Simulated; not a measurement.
# KCrO3, r2SCAN0: a self-consistent calculation at fixed positions

Program: an electronic-structure code (development build), plane waves with its own PAW datasets. The cell is a known structure type with other elements put in, at an estimated volume. It was generated, and needn't be a real material.

## Input

Lengths are in Å, energies in eV and positions fractional. Keys for the starting density, mixing and convergence are left out.

```yaml
crystal:
  lattice:
    - [-3.86294296, 0.0, 0.0]
    - [0.0, -2.8155176, 2.83631431]
    - [0.0, 2.8155176, 2.83631431]
  atoms:
    - { symbol: K, position: [0.0, 0.02736, 0.02736] }
    - { symbol: Cr, position: [0.5, 0.5057, 0.5057] }
    - { symbol: O, position: [0.0, 0.5487, 0.5487] }
    - { symbol: O, position: [0.5, 0.0581, 0.5403] }
    - { symbol: O, position: [0.5, 0.5403, 0.0581] }
kpoints:
  mp_grid: { grid: [3, 3, 3], shift: [0, 0, 0] }
magnetization:
  spin_polarized: false
scf:
  occupations: { method: fermi_dirac, width: 0.1396 }
hamiltonian:
  pseudopotentials: { kind: paw }
  xc: r2scan0
basis:
  ecutwfc: 500
```

## Result

The hybrid ran on the mesh above. Its free energy and density were then corrected to a 5×5×5 mesh, by adding the change that an r2SCAN run showed between the two meshes.

- Free energy: -6626.1094 eV per cell, -1325.2219 eV per atom (its zero depends on the PAW datasets)
- Valence electrons: 41
- k-points at the start of the run: 8
- Spin: not polarised

Electrons near each atom are the smooth valence density's integral over a sphere (radii in Å: K 1.40, Cr 1.40, O 0.95). The spheres may overlap, only waves up to 11 Å⁻¹ are summed, and the values aren't ionic charges.

| Atom | Electrons |
|---|---|
| K 1 | 7.91 |
| Cr 2 | 14.28 |
| O 3 | 5.66 |
| O 4 | 5.63 |
| O 5 | 5.63 |

Long-wave Fourier components of the smooth valence density, as its integral over the cell times exp(-iG·r), in electrons:

| h k l | d, Å | Re | Im |
|---|---|---|---|
| 0 0 1 | 3.996 | -9.50 | 0.26 |
| 0 1 0 | 3.996 | -9.50 | 0.26 |
| 1 0 0 | 3.863 | -9.21 | 0.00 |
| 0 1 1 | 2.836 | 9.76 | 0.39 |
| 0 1 -1 | 2.816 | 9.27 | 0.00 |
| 1 0 1 | 2.777 | 9.27 | 0.70 |
| 1 0 -1 | 2.777 | 9.27 | -0.70 |
| 1 1 0 | 2.777 | 9.27 | 0.70 |
| 1 -1 0 | 2.777 | 9.27 | -0.70 |
| 1 1 1 | 2.286 | 4.75 | -6.97 |
| 1 -1 -1 | 2.286 | 4.75 | 6.97 |
| 1 1 -1 | 2.275 | 6.83 | 0.00 |
| 1 -1 1 | 2.275 | 6.83 | 0.00 |
| 0 0 2 | 1.998 | 16.5 | -6.63 |

This state isn't known to be the ground state.
